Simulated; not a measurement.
# C4B6, r2SCAN: a self-consistent calculation at fixed positions

Program: an electronic-structure code (development build), plane waves with its own PAW datasets. The cell is a slab in vacuum. It was generated, and needn't be a real material.

## Input

Lengths are in Å, energies in eV and positions fractional. Keys for the starting density, mixing and convergence are left out.

```yaml
crystal:
  lattice:
    - [2.601384, 0.0, 0.0]
    - [1.278814, 2.212951, 0.0]
    - [0.0, 0.0, 27.32023623]
  atoms:
    - { symbol: C, position: [0.351124, 0.332673, 0.31112469] }
    - { symbol: C, position: [0.66472, 0.689934, 0.52203837] }
    - { symbol: C, position: [0.341898, 0.319105, 0.40556843] }
    - { symbol: C, position: [0.649002, 0.719958, 0.61740542] }
    - { symbol: B, position: [0.31104, 0.377554, 0.66321259] }
    - { symbol: B, position: [0.673735, 0.684331, 0.4531997] }
    - { symbol: B, position: [0.329909, 0.349885, 0.47648252] }
    - { symbol: B, position: [0.660009, 0.717532, 0.68887531] }
    - { symbol: B, position: [0.319769, 0.357593, 0.57272244] }
    - { symbol: B, position: [0.666943, 0.680142, 0.35796867] }
kpoints:
  mp_grid: { grid: [8, 8, 1], shift: [0.5, 0.0, 0.0] }
magnetization:
  spin_polarized: false
scf:
  occupations: { method: methfessel_paxton, width: 0.0951 }
  lower_state_search: "off"
hamiltonian:
  pseudopotentials: { kind: paw }
  xc: r2scan
efield:
  axis: 3
  dipole_correction: true
  amplitude: 0.127
basis:
  ecutwfc: 500
```

## Result

- Free energy: -1922.2085 eV per cell, -192.2209 eV per atom (its zero depends on the PAW datasets)
- Energy extrapolated to zero smearing: -1922.2078 eV per cell
- Valence electrons: 34
- k-points at the start of the run: 32
- Spin: not polarised

Electrons near each atom are the smooth valence density's integral over a sphere (radii in Å: C 1.06, B 1.15). The spheres may overlap, only waves up to 11 Å⁻¹ are summed, and the values aren't ionic charges.

| Atom | Electrons |
|---|---|
| C 1 | 3.27 |
| C 2 | 3.69 |
| C 3 | 3.69 |
| C 4 | 3.80 |
| B 5 | 3.58 |
| B 6 | 3.75 |
| B 7 | 3.80 |
| B 8 | 3.30 |
| B 9 | 2.70 |
| B 10 | 2.73 |

Long-wave Fourier components of the smooth valence density, as its integral over the cell times exp(-iG·r), in electrons:

| h k l | d, Å | Re | Im |
|---|---|---|---|
| 0 0 1 | 27.320 | -24.6 | 0.30 |
| 0 0 2 | 13.660 | 5.64 | -0.25 |
| 0 0 3 | 9.107 | 5.91 | -0.38 |
| 0 0 4 | 6.830 | -4.06 | 1.40 |
| 0 0 5 | 5.464 | -2.65 | -2.08 |
| 0 0 6 | 4.553 | 4.25 | 1.71 |
| 0 0 7 | 3.903 | -0.54 | -0.40 |
| 0 0 8 | 3.415 | -1.99 | -0.90 |
| 0 0 9 | 3.036 | 0.18 | 1.32 |
| 0 0 10 | 2.732 | 2.71 | -0.92 |
| 0 0 11 | 2.484 | -2.52 | 0.40 |
| 0 0 12 | 2.277 | -0.52 | -0.23 |
| 1 0 0 | 2.252 | -5.27 | -0.05 |
| 1 0 1 | 2.245 | 1.90 | -0.14 |

This state isn't known to be the ground state.
